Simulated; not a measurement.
# YbSe, LDA: a self-consistent calculation at fixed positions

Program: an electronic-structure code (development build), plane waves with its own PAW datasets. The cell matches entry 1539487 of the Crystallography Open Database, at 1.024 times its volume per atom.

## Input

Lengths are in Å, energies in eV and positions fractional. Keys for the starting density, mixing and convergence are left out.

```yaml
crystal:
  lattice:
    - [0.0, 2.98937373, 2.98937373]
    - [2.98937373, 0.0, 2.98937373]
    - [2.98937373, 2.98937373, 0.0]
  atoms:
    - { symbol: Yb, position: [0.5, 0.5, 0.5] }
    - { symbol: Se, position: [0.0, 0.0, 0.0] }
kpoints:
  mp_grid: { grid: [5, 5, 5], shift: [0.0, 0.0, 0.0] }
magnetization:
  spin_polarized: false
scf:
  occupations: { method: gaussian, width: 0.0161 }
  lower_state_search: "off"
hamiltonian:
  pseudopotentials: { kind: paw }
  xc: lda
basis:
  ecutwfc: 420
```

## Result

- Free energy: -18947.7878 eV per cell, -9473.8939 eV per atom (its zero depends on the PAW datasets)
- Energy extrapolated to zero smearing: -18947.7874 eV per cell
- Valence electrons: 40
- k-points at the start of the run: 10
- Spin: not polarised

Electrons near each atom are the smooth valence density's integral over a sphere (radii in Å: Yb 1.40, Se 1.40). The spheres may overlap, only waves up to 11 Å⁻¹ are summed, and the values aren't ionic charges.

| Atom | Electrons |
|---|---|
| Yb 1 | 22.04 |
| Se 2 | 15.13 |

Long-wave Fourier components of the smooth valence density, as its integral over the cell times exp(-iG·r), in electrons:

| h k l | d, Å | Re | Im |
|---|---|---|---|
| 0 0 1 | 3.452 | -5.86 | 0.00 |
| 0 1 0 | 3.452 | -5.86 | 0.00 |
| 1 0 0 | 3.452 | -5.86 | 0.00 |
| 1 1 1 | 3.452 | -5.86 | 0.00 |
| 0 1 1 | 2.989 | 27.3 | 0.00 |
| 1 0 1 | 2.989 | 27.3 | 0.00 |
| 1 1 0 | 2.989 | 27.3 | 0.00 |
| 0 1 -1 | 2.114 | 20.9 | 0.00 |
| 1 0 -1 | 2.114 | 20.9 | 0.00 |
| 1 1 2 | 2.114 | 20.9 | 0.00 |
| 1 -1 0 | 2.114 | 20.9 | 0.00 |
| 1 2 1 | 2.114 | 20.9 | 0.00 |
| 2 1 1 | 2.114 | 20.9 | 0.00 |
| 0 1 2 | 1.803 | -3.68 | 0.00 |

This state isn't known to be the ground state.
